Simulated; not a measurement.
# Ba2CaWO6, a composed functional: a self-consistent calculation at fixed positions

Program: an electronic-structure code (development build), plane waves with its own PAW datasets. The cell is strained, with displaced atoms. It was generated, and needn't be a real material.

## Input

Lengths are in Å, energies in eV and positions fractional. Keys for the starting density, mixing and convergence are left out.

```yaml
crystal:
  lattice:
    - [0.008265, 6.109234, -0.002702]
    - [6.100609, 0.008265, 0.00923]
    - [3.047907, 3.060661, -4.311633]
  atoms:
    - { symbol: Ba, position: [0.757818, 0.235101, 0.512927] }
    - { symbol: Ba, position: [0.269046, 0.763557, 0.481366] }
    - { symbol: Ca, position: [0.979683, 0.993011, 0.971667] }
    - { symbol: W, position: [0.48434, 0.486923, 0.025511] }
    - { symbol: O, position: [0.265517, 0.261428, 0.436052] }
    - { symbol: O, position: [0.720702, 0.712497, 0.547595] }
    - { symbol: O, position: [0.292927, 0.308102, 0.989909] }
    - { symbol: O, position: [0.289232, 0.747771, 0.951542] }
    - { symbol: O, position: [0.743063, 0.728585, 0.989579] }
    - { symbol: O, position: [0.735176, 0.319067, 0.991423] }
kpoints:
  mp_grid: { grid: [4, 4, 4], shift: [0.0, 0.0, 0.5] }
magnetization:
  spin_polarized: false
scf:
  occupations: { method: fermi_dirac, width: 0.0105 }
  lower_state_search: "off"
hamiltonian:
  pseudopotentials: { kind: paw }
  xc: { exchange: r2scan, correlation: pbe }
basis:
  ecutwfc: 500
```

## Result

- Free energy: -27569.5602 eV per cell, -2756.9560 eV per atom (its zero depends on the PAW datasets)
- Energy extrapolated to zero smearing: -27569.5602 eV per cell
- Valence electrons: 80
- k-points at the start of the run: 32
- Spin: not polarised

Electrons near each atom are the smooth valence density's integral over a sphere (radii in Å: Ba 1.40, Ca 1.40, W 1.40, O 0.95). The spheres may overlap, only waves up to 11 Å⁻¹ are summed, and the values aren't ionic charges.

| Atom | Electrons |
|---|---|
| Ba 1 | 7.31 |
| Ba 2 | 7.31 |
| Ca 3 | 8.64 |
| W 4 | 13.95 |
| O 5 | 5.89 |
| O 6 | 5.69 |
| O 7 | 5.86 |
| O 8 | 5.72 |
| O 9 | 5.77 |
| O 10 | 5.82 |

Long-wave Fourier components of the smooth valence density, as the integral over the cell of the density times exp(-iG·r), in electrons:

| h k l | d, Å | Re | Im |
|---|---|---|---|
| 0 1 0 | 4.989 | -8.43 | 0.46 |
| 1 0 1 | 4.988 | -8.42 | 2.67 |
| 1 0 0 | 4.984 | -8.36 | 0.43 |
| 0 1 1 | 4.974 | -11.5 | 2.44 |
| 1 1 1 | 4.323 | 16.6 | 5.75 |
| 0 0 1 | 4.315 | 16.5 | 1.63 |
| 1 -1 0 | 4.311 | 17.3 | 0.00 |
| 1 1 0 | 3.056 | 11.4 | -0.07 |
| 2 0 1 | 3.055 | 10.7 | 4.09 |
| 1 -1 1 | 3.054 | 11.6 | -2.31 |
| 1 1 2 | 3.051 | 11.1 | 1.12 |
| 0 2 1 | 3.050 | 13.2 | 6.98 |
| 1 -1 -1 | 3.046 | 12.2 | 0.57 |
| 2 1 1 | 2.607 | 2.43 | 0.08 |

This state isn't known to be the ground state.
